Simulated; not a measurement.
# RhLi, revPBE with spin-orbit coupling: a self-consistent calculation at fixed positions

Program: an electronic-structure code (development build), plane waves with its own PAW datasets. The cell is a known structure type with other elements put in, at an estimated volume. It was generated, and needn't be a real material.

## Input

Lengths are in Å, energies in eV and positions fractional. Keys for the starting density, mixing and convergence are left out.

```yaml
crystal:
  lattice:
    - [1.29965637, 2.25106929, 0.0]
    - [-1.29965637, 2.25106929, 0.0]
    - [0.0, 0.0, 4.31432843]
  atoms:
    - { symbol: Rh, position: [0.0, 0.0, 0.0], spin: 1, spin_axis: [0.0, 0.0, 1.0] }
    - { symbol: Li, position: [0.3333, 0.3334, 0.5] }
kpoints:
  mp_grid: { grid: [8, 8, 4], shift: [0.0, 0.0, 0.0] }
magnetization:
  noncollinear: true
  spin_orbit: true
scf:
  occupations: { method: fermi_dirac, width: 0.082 }
hamiltonian:
  pseudopotentials: { kind: paw_fr }
  xc: revpbe
basis:
  ecutwfc: 420
```

## Result

- Free energy: -6615.5546 eV per cell, -3307.7773 eV per atom (its zero depends on the PAW datasets)
- Energy extrapolated to zero smearing: -6615.5364 eV per cell
- Valence electrons: 20
- k-points at the start of the run: 108
- Spin: spinor wavefunctions, with every site's spin moment under 0.01 μB

Electrons near each atom are the smooth valence density's integral over a sphere (radii in Å: Rh 1.40, Li 1.40). The spheres may overlap, only waves up to 11 Å⁻¹ are summed, and the values aren't ionic charges.

| Atom | Electrons |
|---|---|
| Rh 1 | 16.46 |
| Li 2 | 3.13 |

Long-wave Fourier components of the smooth valence density, as its integral over the cell times exp(-iG·r), in electrons:

| h k l | d, Å | Re | Im |
|---|---|---|---|
| 0 0 1 | 4.314 | 11.2 | 0.00 |
| 0 1 0 | 2.251 | 7.08 | -1.39 |
| 1 0 0 | 2.251 | 7.09 | -1.39 |
| 1 1 0 | 2.251 | 7.09 | 1.39 |
| 0 0 2 | 2.157 | 8.81 | 0.00 |
| 0 1 1 | 1.996 | 7.38 | 1.29 |
| 0 1 -1 | 1.996 | 7.38 | 1.29 |
| 1 0 1 | 1.996 | 7.38 | 1.29 |
| 1 0 -1 | 1.996 | 7.38 | 1.29 |
| 1 1 1 | 1.996 | 7.38 | -1.29 |
| 1 1 -1 | 1.996 | 7.38 | -1.29 |
| 0 1 2 | 1.558 | 3.48 | -1.10 |
| 0 1 -2 | 1.558 | 3.48 | -1.10 |
| 1 0 2 | 1.558 | 3.48 | -1.10 |

This state isn't known to be the ground state.
